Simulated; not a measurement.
# GeFe, HSE06: a self-consistent calculation at fixed positions

Program: an electronic-structure code (development build), plane waves with its own PAW datasets. The cell is a known structure type with other elements put in, then strained and with its atoms displaced. It was generated, and needn't be a real material.

## Input

Lengths are in Å, energies in eV and positions fractional. Keys for the starting density, mixing and convergence are left out.

```yaml
crystal:
  lattice:
    - [3.248886, -0.037106, 0.018486]
    - [-0.037106, 3.198332, -0.009159]
    - [0.018486, -0.009159, 3.174666]
  atoms:
    - { symbol: Ge, position: [0.492069, 0.487276, 0.503875] }
    - { symbol: Fe, position: [0.01312, 0.966424, 0.009222], spin: 4.0 }
kpoints:
  mp_grid: { grid: [3, 3, 3], shift: [0, 0, 0] }
magnetization:
  spin_polarized: true
scf:
  occupations: { method: fermi_dirac }
  lower_state_search: full
hamiltonian:
  pseudopotentials: { kind: paw }
  xc: hse06
basis:
  ecutwfc: 420
```

## Result

The hybrid ran on the mesh above. Its free energy and density were then corrected to a 6×6×6 mesh, by adding the change that a PBE run showed between the two meshes.

- Free energy: -8774.5776 eV per cell, -4387.2888 eV per atom (its zero depends on the PAW datasets)
- Valence electrons: 30
- Spin: collinear
- Total spin moment of the cell: about 3.5 μB

Electrons near each atom are the smooth valence density's integral over a sphere (radii in Å: Ge 1.40, Fe 1.40). The spheres may overlap, only waves up to 11 Å⁻¹ are summed, and the values aren't ionic charges. The spin moments are the program's own, from other spheres that don't overlap.

| Atom | Electrons | Spin moment, μB |
|---|---|---|
| Ge 1 | 12.90 | 0.10 |
| Fe 2 | 15.15 | 3.68 |

Long-wave Fourier components of the smooth valence density, as its integral over the cell times exp(-iG·r), in electrons:

| h k l | d, Å | Re | Im |
|---|---|---|---|
| 1 0 0 | 3.248 | 1.70 | -1.49 |
| 0 1 0 | 3.198 | 1.48 | 1.67 |
| 0 0 1 | 3.175 | 1.70 | -0.44 |
| 1 -1 0 | 2.305 | 17.2 | -2.99 |
| 1 0 1 | 2.283 | 17.3 | -1.11 |
| 0 1 -1 | 2.259 | 16.9 | 3.31 |
| 1 0 -1 | 2.257 | 17.3 | 0.36 |
| 1 1 0 | 2.253 | 17.1 | 2.22 |
| 0 1 1 | 2.247 | 17.1 | 1.86 |
| 1 -1 1 | 1.876 | 0.51 | -2.33 |
| 1 -1 -1 | 1.855 | 0.74 | -1.78 |
| 1 1 1 | 1.841 | 0.96 | -0.17 |
| 1 1 -1 | 1.834 | 0.88 | 0.39 |
| 2 0 0 | 1.624 | 12.8 | -0.51 |

This state isn't known to be the ground state.
